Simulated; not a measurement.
# P2O7Cu2, LDA +U: a self-consistent calculation at fixed positions

Program: an electronic-structure code (development build), plane waves with its own PAW datasets. The cell matches entry 1538528 of the Crystallography Open Database, at 0.989 times its volume per atom.

## Input

Lengths are in Å, energies in eV and positions fractional. Keys for the starting density, mixing and convergence are left out.

```yaml
crystal:
  lattice:
    - [3.40106264, 4.04421072, 0.0]
    - [3.40106264, -4.04421072, 0.0]
    - [1.47308308, 0.0, -4.31480119]
  atoms:
    - { symbol: P, position: [0.1998, 0.1998, 0.0883] }
    - { symbol: P, position: [0.8002, 0.8002, 0.9117] }
    - { symbol: O, position: [0.0, 0.0, 0.0] }
    - { symbol: O, position: [0.3568, 0.0502, 0.2708] }
    - { symbol: O, position: [0.9498, 0.6432, 0.7292] }
    - { symbol: O, position: [0.6432, 0.9498, 0.7292] }
    - { symbol: O, position: [0.0502, 0.3568, 0.2708] }
    - { symbol: O, position: [0.3759, 0.3759, 0.7839] }
    - { symbol: O, position: [0.6241, 0.6241, 0.2161] }
    - { symbol: Cu, position: [0.3122, 0.6878, 0.5], spin: 1.0 }
    - { symbol: Cu, position: [0.6878, 0.3122, 0.5], spin: -1.0 }
kpoints:
  mp_grid: { grid: [4, 4, 4], shift: [0.0, 0.0, 0.0] }
magnetization:
  spin_polarized: true
scf:
  occupations: { method: fermi_dirac }
  lower_state_search: "off"
hamiltonian:
  pseudopotentials: { kind: paw }
  xc: lda
  hubbard: { projectors: atomic, sites: [{ species: Cu, l: d, u_eff: 6.56 }] }
basis:
  ecutwfc: 420
```

## Result

- Free energy: -18448.1847 eV per cell, -1677.1077 eV per atom (its zero depends on the PAW datasets)
- Energy extrapolated to zero smearing: -18448.1823 eV per cell
- Valence electrons: 90
- k-points at the start of the run: 24
- Spin: collinear
- Total spin moment of the cell: about 0.0 μB

Electrons near each atom are the smooth valence density's integral over a sphere (radii in Å: P 1.39, O 0.95, Cu 1.40). The spheres may overlap, only waves up to 11 Å⁻¹ are summed, and the values aren't ionic charges. The spin moments are the program's own, from other spheres that don't overlap.

| Atom | Electrons | Spin moment, μB |
|---|---|---|
| P 1 | 10.34 | 0.00 |
| P 2 | 10.34 | 0.00 |
| O 3 | 6.13 | 0.00 |
| O 4 | 5.90 | 0.06 |
| O 5 | 5.90 | 0.06 |
| O 6 | 5.90 | -0.06 |
| O 7 | 5.90 | -0.06 |
| O 8 | 5.91 | 0.00 |
| O 9 | 5.91 | 0.00 |
| Cu 10 | 18.83 | 0.62 |
| Cu 11 | 18.83 | -0.62 |

Long-wave Fourier components of the smooth valence density, as its integral over the cell times exp(-iG·r), in electrons:

| h k l | d, Å | Re | Im |
|---|---|---|---|
| 0 1 0 | 5.037 | -9.66 | 0.00 |
| 1 0 0 | 5.037 | -9.66 | 0.00 |
| 0 0 1 | 4.315 | -23.3 | 0.00 |
| 1 -1 0 | 4.044 | -9.60 | 0.00 |
| 0 1 1 | 3.783 | 9.83 | 0.00 |
| 1 0 1 | 3.783 | 9.83 | 0.00 |
| 1 1 0 | 3.219 | 15.9 | 0.00 |
| 1 1 1 | 3.105 | -44.8 | 0.00 |
| 1 -1 1 | 2.951 | 29.8 | 0.00 |
| 1 -1 -1 | 2.951 | 29.8 | 0.00 |
| 0 1 -1 | 2.931 | 19.3 | 0.00 |
| 1 0 -1 | 2.931 | 19.3 | 0.00 |
| 0 2 0 | 2.518 | -11.9 | 0.00 |
| 2 0 0 | 2.518 | -11.9 | 0.00 |

This state isn't known to be the ground state.
